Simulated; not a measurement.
# TeClCu3Se3, r2SCAN0: a self-consistent calculation at fixed positions

Program: an electronic-structure code (development build), plane waves with its own PAW datasets. The cell is a known structure type with other elements put in, then strained and with its atoms displaced. It was generated, and needn't be a real material.

## Input

Lengths are in Å, energies in eV and positions fractional. Keys for the starting density, mixing and convergence are left out.

```yaml
crystal:
  lattice:
    - [4.09808, 2.144383, 3.742496]
    - [-3.866005, 2.201874, 3.460934]
    - [0.165826, -4.448431, 3.664328]
  atoms:
    - { symbol: Te, position: [0.247366, 0.222571, 0.305447] }
    - { symbol: Cl, position: [0.577599, 0.554126, 0.58076] }
    - { symbol: Cu, position: [0.709085, 0.176407, 0.768463] }
    - { symbol: Cu, position: [0.755326, 0.692727, 0.170574] }
    - { symbol: Cu, position: [0.194981, 0.788408, 0.753987] }
    - { symbol: Se, position: [0.012184, 0.463183, 0.962333] }
    - { symbol: Se, position: [0.029324, 0.989847, 0.436822] }
    - { symbol: Se, position: [0.406868, 0.007953, 0.971532] }
kpoints:
  mp_grid: { grid: [2, 2, 2], shift: [0, 0, 0] }
magnetization:
  spin_polarized: false
scf:
  occupations: { method: fermi_dirac }
hamiltonian:
  pseudopotentials: { kind: paw }
  xc: r2scan0
basis:
  ecutwfc: 500
```

## Result

The hybrid ran on the mesh above. Its free energy and density were then corrected to a 3×3×3 mesh, by adding the change that an r2SCAN run showed between the two meshes.

- Free energy: -44394.6484 eV per cell, -5549.3310 eV per atom (its zero depends on the PAW datasets)
- Valence electrons: 128
- k-points at the start of the run: 8
- Spin: not polarised

Electrons near each atom are the smooth valence density's integral over a sphere (radii in Å: Te 1.40, Cl 1.28, Cu 1.40, Se 1.40). The spheres may overlap, only waves up to 11 Å⁻¹ are summed, and the values aren't ionic charges.

| Atom | Electrons |
|---|---|
| Te 1 | 14.76 |
| Cl 2 | 6.24 |
| Cu 3 | 18.41 |
| Cu 4 | 18.36 |
| Cu 5 | 18.56 |
| Se 6 | 15.10 |
| Se 7 | 15.94 |
| Se 8 | 15.32 |

Long-wave Fourier components of the smooth valence density, as its integral over the cell times exp(-iG·r), in electrons:

| h k l | d, Å | Re | Im |
|---|---|---|---|
| 1 0 0 | 5.884 | 13.4 | -4.24 |
| 0 0 1 | 5.697 | 16.0 | 10.2 |
| 0 1 0 | 5.617 | 16.9 | 3.52 |
| 1 0 1 | 4.409 | -3.65 | 0.14 |
| 1 1 0 | 4.158 | -5.95 | -8.66 |
| 0 1 1 | 4.130 | -7.99 | 10.8 |
| 1 -1 0 | 3.974 | -8.37 | -21.2 |
| 0 1 -1 | 3.881 | -11.5 | -2.36 |
| 1 0 -1 | 3.836 | -8.75 | 10.4 |
| 1 1 1 | 3.615 | -53.1 | 38.2 |
| 1 -1 1 | 3.338 | -34.4 | -58.2 |
| 1 -1 -1 | 3.186 | -30.0 | 52.4 |
| 1 1 -1 | 3.150 | -19.7 | -44.0 |
| 2 0 0 | 2.942 | -20.7 | -14.2 |

This state isn't known to be the ground state.
